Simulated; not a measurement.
# KAg2Se3Sb, PBE: a self-consistent calculation at fixed positions

Program: an electronic-structure code (development build), plane waves with its own PAW datasets. The cell is a crystal's, with a point defect. It was generated, and needn't be a real material.

## Input

Lengths are in Å, energies in eV and positions fractional. Keys for the starting density, mixing and convergence are left out.

```yaml
crystal:
  lattice:
    - [-3.529192, 3.584862, 4.44372]
    - [3.527636, -3.393145, 4.285996]
    - [3.634954, 3.498908, -4.287265]
  atoms:
    - { symbol: K, position: [0.043818, 0.040559, 0.008964] }
    - { symbol: Ag, position: [0.71536, 0.217771, 0.467197] }
    - { symbol: Ag, position: [0.257435, 0.735253, 0.50966] }
    - { symbol: Se, position: [0.821843, 0.432686, 0.931753] }
    - { symbol: Se, position: [0.469957, 0.504495, 0.383344] }
    - { symbol: Se, position: [0.462218, 0.865946, 0.012946] }
    - { symbol: Sb, position: [0.468592, 0.532015, 0.980804] }
kpoints:
  mp_grid: { grid: [3, 3, 4], shift: [0.5, 0.5, 0.0] }
magnetization:
  spin_polarized: false
scf:
  occupations: { method: fermi_dirac }
  lower_state_search: "off"
hamiltonian:
  pseudopotentials: { kind: paw }
  xc: pbe
basis:
  ecutwfc: 420
```

## Result

- Free energy: -39609.8089 eV per cell, -5658.5441 eV per atom (its zero depends on the PAW datasets)
- Energy extrapolated to zero smearing: -39609.7943 eV per cell
- Valence electrons: 110
- k-points at the start of the run: 19
- Spin: not polarised

Electrons near each atom are the smooth valence density's integral over a sphere (radii in Å: K 1.40, Ag 1.40, Se 1.40, Sb 1.40). The spheres may overlap, only waves up to 11 Å⁻¹ are summed, and the values aren't ionic charges.

| Atom | Electrons |
|---|---|
| K 1 | 7.85 |
| Ag 2 | 18.06 |
| Ag 3 | 18.03 |
| Se 4 | 15.00 |
| Se 5 | 15.11 |
| Se 6 | 15.53 |
| Sb 7 | 13.40 |

Long-wave Fourier components of the smooth valence density, as its integral over the cell times exp(-iG·r), in electrons:

| h k l | d, Å | Re | Im |
|---|---|---|---|
| 1 0 0 | 5.618 | -31.2 | 2.00 |
| 1 0 -1 | 5.538 | 4.40 | -5.27 |
| 0 1 0 | 5.531 | -21.1 | 5.96 |
| 0 1 -1 | 5.381 | 2.51 | 4.21 |
| 0 0 1 | 5.110 | 2.97 | -5.88 |
| 1 -1 0 | 4.960 | -22.6 | 8.46 |
| 1 1 -1 | 4.362 | -35.5 | -25.9 |
| 1 -1 -1 | 3.580 | 10.7 | 7.80 |
| 1 -1 1 | 3.538 | 20.3 | -8.13 |
| 1 1 0 | 3.369 | 46.0 | -16.6 |
| 2 0 -1 | 3.328 | 36.9 | 24.2 |
| 1 1 -2 | 3.268 | 31.2 | -31.5 |
| 0 2 -1 | 3.225 | 38.8 | 22.9 |
| 1 0 1 | 3.052 | -0.96 | 14.5 |

This state isn't known to be the ground state.
